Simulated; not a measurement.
# Cl22, r2SCAN: a self-consistent calculation at fixed positions

Program: an electronic-structure code (development build), plane waves with its own PAW datasets. The cell is a slab in vacuum. It was generated, and needn't be a real material.

## Input

Lengths are in Å, energies in eV and positions fractional. Keys for the starting density, mixing and convergence are left out.

```yaml
crystal:
  lattice:
    - [3.42262, 0.0, 0.0]
    - [1.701732, -3.082509, 0.0]
    - [0.0, 0.0, 78.37570881]
  atoms:
    - { symbol: Cl, position: [0.179633, 0.15455, 0.10845197] }
    - { symbol: Cl, position: [0.484853, 0.545184, 0.1475989] }
    - { symbol: Cl, position: [0.779998, 0.945135, 0.18431969] }
    - { symbol: Cl, position: [0.118634, 0.255775, 0.21943158] }
    - { symbol: Cl, position: [0.42571, 0.570968, 0.25766333] }
    - { symbol: Cl, position: [0.731283, 0.970641, 0.29436215] }
    - { symbol: Cl, position: [0.136434, 0.283162, 0.3318764] }
    - { symbol: Cl, position: [0.447515, 0.640849, 0.36946386] }
    - { symbol: Cl, position: [0.70905, 0.978285, 0.4064354] }
    - { symbol: Cl, position: [0.029148, 0.420476, 0.44370804] }
    - { symbol: Cl, position: [0.362161, 0.70905, 0.48173845] }
    - { symbol: Cl, position: [0.639345, 0.06957, 0.51659226] }
    - { symbol: Cl, position: [0.971005, 0.43725, 0.5551004] }
    - { symbol: Cl, position: [0.336668, 0.781445, 0.59113388] }
    - { symbol: Cl, position: [0.622265, 0.155056, 0.62798553] }
    - { symbol: Cl, position: [0.92656, 0.507967, 0.66559038] }
    - { symbol: Cl, position: [0.30737, 0.818103, 0.70706371] }
    - { symbol: Cl, position: [0.638228, 0.178117, 0.74085133] }
    - { symbol: Cl, position: [0.868284, 0.600519, 0.77993054] }
    - { symbol: Cl, position: [0.174358, 0.935728, 0.81653601] }
    - { symbol: Cl, position: [0.634098, 0.248383, 0.85189866] }
    - { symbol: Cl, position: [0.898884, 0.625841, 0.89154803] }
kpoints:
  mp_grid: { grid: [6, 6, 1], shift: [0.0, 0.5, 0.0] }
magnetization:
  spin_polarized: false
scf:
  occupations: { method: fermi_dirac, width: 0.0515 }
  lower_state_search: "off"
hamiltonian:
  pseudopotentials: { kind: paw }
  xc: r2scan
efield:
  axis: 3
  dipole_correction: true
basis:
  ecutwfc: 500
```

## Result

- Free energy: -23813.5014 eV per cell, -1082.4319 eV per atom (its zero depends on the PAW datasets)
- Energy extrapolated to zero smearing: -23813.1518 eV per cell
- Valence electrons: 154
- k-points at the start of the run: 18
- Spin: not polarised

Electrons near each atom are the smooth valence density's integral over a sphere (radii in Å: Cl 1.28). The spheres may overlap, only waves up to 11 Å⁻¹ are summed, and the values aren't ionic charges.

| Atom | Electrons |
|---|---|
| Cl 1 | 5.80 |
| Cl 2 | 5.80 |
| Cl 3 | 5.80 |
| Cl 4 | 5.80 |
| Cl 5 | 5.80 |
| Cl 6 | 5.80 |
| Cl 7 | 5.80 |
| Cl 8 | 5.80 |
| Cl 9 | 5.80 |
| Cl 10 | 5.80 |
| Cl 11 | 5.80 |
| Cl 12 | 5.80 |
| Cl 13 | 5.80 |
| Cl 14 | 5.80 |
| Cl 15 | 5.80 |
| Cl 16 | 5.80 |
| Cl 17 | 5.80 |
| Cl 18 | 5.80 |
| Cl 19 | 5.80 |
| Cl 20 | 5.80 |
| Cl 21 | 5.80 |
| Cl 22 | 5.80 |

Long-wave Fourier components of the smooth valence density, as its integral over the cell times exp(-iG·r), in electrons:

| h k l | d, Å | Re | Im |
|---|---|---|---|
| 0 0 1 | 78.376 | -32.3 | -0.33 |
| 0 0 2 | 39.188 | -27.1 | 0.15 |
| 0 0 3 | 26.125 | -20.8 | 0.25 |
| 0 0 4 | 19.594 | -10.7 | -0.49 |
| 0 0 5 | 15.675 | -2.58 | 0.46 |
| 0 0 6 | 13.063 | 2.44 | -0.18 |
| 0 0 7 | 11.197 | 6.20 | -0.84 |
| 0 0 8 | 9.797 | 7.48 | 1.38 |
| 0 0 9 | 8.708 | 3.75 | 0.49 |
| 0 0 10 | 7.838 | 5.46 | -1.35 |
| 0 0 11 | 7.125 | 2.72 | -0.96 |
| 0 0 12 | 6.531 | -1.71 | 1.74 |
| 0 0 13 | 6.029 | -7.96 | -0.46 |
| 0 0 14 | 5.598 | -2.85 | -0.56 |

This state isn't known to be the ground state.
